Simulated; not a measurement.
# Te4In2Zn, a composed functional: a self-consistent calculation at fixed positions

Program: an electronic-structure code (development build), plane waves with its own PAW datasets. The cell is a known structure type with other elements put in, at an estimated volume. It was generated, and needn't be a real material.

## Input

Lengths are in Å, energies in eV and positions fractional. Keys for the starting density, mixing and convergence are left out.

```yaml
crystal:
  lattice:
    - [0.0, 6.132648, 0.0]
    - [6.132648, 0.0, 0.0]
    - [3.066324, 3.066324, -6.131574]
  atoms:
    - { symbol: Te, position: [0.35, 0.39, 0.74] }
    - { symbol: Te, position: [0.61, 0.09, 0.26] }
    - { symbol: Te, position: [0.91, 0.87, 0.74] }
    - { symbol: Te, position: [0.13, 0.65, 0.26] }
    - { symbol: In, position: [0.75, 0.25, 0.5] }
    - { symbol: Zn, position: [0.0, 0.0, 0.0] }
    - { symbol: In, position: [0.5, 0.5, 0.0] }
kpoints:
  mp_grid: { grid: [4, 4, 3], shift: [0.0, 0.0, 0.5] }
magnetization:
  spin_polarized: false
scf:
  occupations: { method: fermi_dirac }
  lower_state_search: "off"
hamiltonian:
  pseudopotentials: { kind: paw }
  xc: { exchange: { b88: 0.28, pbe: 0.72 }, correlation: pbe }
basis:
  ecutwfc: 420
```

## Result

- Free energy: -42474.3027 eV per cell, -6067.7575 eV per atom (its zero depends on the PAW datasets)
- Energy extrapolated to zero smearing: -42474.3026 eV per cell
- Valence electrons: 102
- k-points at the start of the run: 26
- Spin: not polarised

Electrons near each atom are the smooth valence density's integral over a sphere (radii in Å: Te 1.40, In 1.40, Zn 1.40). The spheres may overlap, only waves up to 11 Å⁻¹ are summed, and the values aren't ionic charges.

| Atom | Electrons |
|---|---|
| Te 1 | 14.18 |
| Te 2 | 14.18 |
| Te 3 | 14.18 |
| Te 4 | 14.18 |
| In 5 | 11.51 |
| Zn 6 | 11.29 |
| In 7 | 11.50 |

Long-wave Fourier components of the smooth valence density, as its integral over the cell times exp(-iG·r), in electrons:

| h k l | d, Å | Re | Im |
|---|---|---|---|
| 0 0 1 | 6.132 | 7.31 | 0.00 |
| 0 1 0 | 5.485 | 2.16 | -5.76 |
| 0 1 1 | 5.485 | 2.16 | 5.76 |
| 1 0 0 | 5.485 | 2.16 | 5.76 |
| 1 0 1 | 5.485 | 2.16 | -5.76 |
| 1 1 1 | 4.336 | 9.19 | 0.00 |
| 1 -1 0 | 4.336 | 9.19 | 0.00 |
| 1 1 0 | 3.541 | 26.3 | 42.0 |
| 1 1 2 | 3.541 | 26.3 | -42.0 |
| 1 -1 1 | 3.541 | 26.3 | 42.0 |
| 1 -1 -1 | 3.541 | 26.3 | -42.0 |
| 0 1 2 | 3.401 | -1.32 | -11.5 |
| 0 1 -1 | 3.401 | -1.31 | 11.5 |
| 1 0 2 | 3.401 | -1.32 | 11.5 |

This state isn't known to be the ground state.
